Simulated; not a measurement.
# Ca8Sb7AsCu8, a composed functional: a self-consistent calculation at fixed positions

Program: an electronic-structure code (development build), plane waves with its own PAW datasets. The cell is a crystal's, with a point defect. It was generated, and needn't be a real material.

## Input

Lengths are in Å, energies in eV and positions fractional. Keys for the starting density, mixing and convergence are left out.

```yaml
crystal:
  lattice:
    - [6.48111, 3.820615, -0.015118]
    - [-4.32169, 7.642876, -0.131874]
    - [4.367481, -0.112906, 7.957518]
  atoms:
    - { symbol: Ca, position: [0.988907, 0.005745, 0.002407] }
    - { symbol: Ca, position: [0.991558, 0.494896, 0.001484] }
    - { symbol: Ca, position: [0.498284, 0.245805, 0.999386] }
    - { symbol: Ca, position: [0.498001, 0.75662, 0.00238] }
    - { symbol: Ca, position: [0.254869, 0.370861, 0.499193] }
    - { symbol: Ca, position: [0.24222, 0.87172, 0.498359] }
    - { symbol: Ca, position: [0.743951, 0.131205, 0.508342] }
    - { symbol: Ca, position: [0.748025, 0.622803, 0.50065] }
    - { symbol: Sb, position: [0.294593, 0.189784, 0.749809] }
    - { symbol: Sb, position: [0.293135, 0.688367, 0.752166] }
    - { symbol: Sb, position: [0.793922, 0.43555, 0.740709] }
    - { symbol: Sb, position: [0.796275, 0.935102, 0.754377] }
    - { symbol: Sb, position: [0.202402, 0.062948, 0.249693] }
    - { symbol: Sb, position: [0.212258, 0.566117, 0.24641] }
    - { symbol: As, position: [0.704682, 0.309655, 0.247555] }
    - { symbol: Sb, position: [0.708714, 0.813928, 0.254603] }
    - { symbol: Cu, position: [0.04024, 0.315288, 0.256253] }
    - { symbol: Cu, position: [0.044822, 0.809133, 0.253824] }
    - { symbol: Cu, position: [0.53883, 0.065657, 0.249514] }
    - { symbol: Cu, position: [0.538877, 0.563986, 0.251709] }
    - { symbol: Cu, position: [0.457863, 0.444032, 0.751853] }
    - { symbol: Cu, position: [0.459478, 0.940958, 0.749611] }
    - { symbol: Cu, position: [0.960271, 0.183433, 0.739156] }
    - { symbol: Cu, position: [0.962767, 0.685025, 0.74455] }
kpoints:
  mp_grid: { grid: [3, 2, 3], shift: [0.0, 0.5, 0.5] }
magnetization:
  spin_polarized: false
scf:
  occupations: { method: fermi_dirac }
  lower_state_search: "off"
hamiltonian:
  pseudopotentials: { kind: paw }
  xc: { exchange: r2scan, correlation: pbesol }
basis:
  ecutwfc: 500
```

## Result

- Free energy: -118136.7143 eV per cell, -4922.3631 eV per atom (its zero depends on the PAW datasets)
- Energy extrapolated to zero smearing: -118136.7079 eV per cell
- Valence electrons: 352
- k-points at the start of the run: 9
- Spin: not polarised

Electrons near each atom are the smooth valence density's integral over a sphere (radii in Å: Ca 1.40, Sb 1.40, As 1.40, Cu 1.40). The spheres may overlap, only waves up to 11 Å⁻¹ are summed, and the values aren't ionic charges.

| Atom | Electrons |
|---|---|
| Ca 1 | 8.44 |
| Ca 2 | 8.43 |
| Ca 3 | 8.44 |
| Ca 4 | 8.46 |
| Ca 5 | 8.47 |
| Ca 6 | 8.47 |
| Ca 7 | 8.47 |
| Ca 8 | 8.47 |
| Sb 9 | 13.43 |
| Sb 10 | 13.42 |
| Sb 11 | 13.44 |
| Sb 12 | 13.45 |
| Sb 13 | 13.43 |
| Sb 14 | 13.44 |
| As 15 | 14.22 |
| Sb 16 | 13.41 |
| Cu 17 | 18.62 |
| Cu 18 | 18.74 |
| Cu 19 | 18.63 |
| Cu 20 | 18.64 |
| Cu 21 | 18.74 |
| Cu 22 | 18.68 |
| Cu 23 | 18.69 |
| Cu 24 | 18.72 |

Long-wave Fourier components of the smooth valence density, as its integral over the cell times exp(-iG·r), in electrons:

| h k l | d, Å | Re | Im |
|---|---|---|---|
| 0 1 0 | 8.393 | -0.16 | -0.66 |
| 0 0 1 | 7.929 | -3.08 | -0.34 |
| 0 1 -1 | 6.855 | 1.37 | 0.01 |
| 1 0 0 | 6.806 | -0.40 | -0.23 |
| 1 0 1 | 6.787 | -2.97 | 0.21 |
| 1 1 0 | 5.692 | 2.30 | 0.97 |
| 1 -1 1 | 5.589 | -1.59 | 2.57 |
| 0 1 1 | 5.069 | 0.73 | 1.17 |
| 1 1 1 | 5.012 | -0.76 | 0.52 |
| 1 -1 0 | 4.956 | -1.70 | -0.30 |
| 1 0 -1 | 4.332 | -2.70 | -1.07 |
| 1 0 2 | 4.318 | 2.81 | -1.02 |
| 1 1 -1 | 4.314 | -0.36 | 2.57 |
| 0 2 -1 | 4.262 | 1.41 | -3.32 |

This state isn't known to be the ground state.
